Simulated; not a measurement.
# Bi2Se2, HSE06: a self-consistent calculation at fixed positions

Program: an electronic-structure code (development build), plane waves with its own PAW datasets. The cell matches entry 4342497 of the Crystallography Open Database, at 0.981 times its volume per atom.

## Input

Lengths are in Å, energies in eV and positions fractional. Keys for the starting density, mixing and convergence are left out.

```yaml
crystal:
  lattice:
    - [3.062613, 2.914336, 0.0]
    - [3.062613, -2.914336, 0.0]
    - [0.995203, 0.0, -11.370673]
  atoms:
    - { symbol: Bi, position: [0.8018, 0.8018, 0.3518] }
    - { symbol: Bi, position: [0.1982, 0.1982, 0.6482] }
    - { symbol: Se, position: [0.7311, 0.7311, 0.5971] }
    - { symbol: Se, position: [0.2689, 0.2689, 0.4029] }
kpoints:
  mp_grid: { grid: [3, 3, 1], shift: [0, 0, 0] }
magnetization:
  spin_polarized: false
scf:
  occupations: { method: fermi_dirac, width: 0.0157 }
hamiltonian:
  pseudopotentials: { kind: paw }
  xc: hse06
basis:
  ecutwfc: 420
```

## Result

The hybrid ran on the mesh above. Its free energy and density were then corrected to a 4×4×2 mesh, by adding the change that a PBE run showed between the two meshes.

- Free energy: -35741.3205 eV per cell, -8935.3301 eV per atom (its zero depends on the PAW datasets)
- Valence electrons: 62
- k-points at the start of the run: 4
- Spin: not polarised

Electrons near each atom are the smooth valence density's integral over a sphere (radii in Å: Bi 1.40, Se 1.40). The spheres may overlap, only waves up to 11 Å⁻¹ are summed, and the values aren't ionic charges.

| Atom | Electrons |
|---|---|
| Bi 1 | 12.66 |
| Bi 2 | 12.66 |
| Se 3 | 14.94 |
| Se 4 | 14.94 |

Long-wave Fourier components of the smooth valence density, as its integral over the cell times exp(-iG·r), in electrons:

| h k l | d, Å | Re | Im |
|---|---|---|---|
| 0 0 1 | 11.371 | -42.4 | 0.00 |
| 0 0 2 | 5.685 | 2.78 | 0.00 |
| 0 1 0 | 4.215 | 3.57 | 0.00 |
| 1 0 0 | 4.215 | 3.57 | 0.00 |
| 0 1 1 | 4.032 | -0.54 | 0.00 |
| 1 0 1 | 4.032 | -0.54 | 0.00 |
| 0 1 -1 | 3.877 | -2.03 | 0.00 |
| 1 0 -1 | 3.877 | -2.03 | 0.00 |
| 0 0 3 | 3.790 | 24.6 | 0.00 |
| 0 1 2 | 3.488 | 3.07 | 0.00 |
| 1 0 2 | 3.488 | 3.07 | 0.00 |
| 0 1 -2 | 3.292 | -8.31 | 0.00 |
| 1 0 -2 | 3.292 | -8.31 | 0.00 |
| 1 1 0 | 3.051 | -34.0 | 0.00 |

This state isn't known to be the ground state.
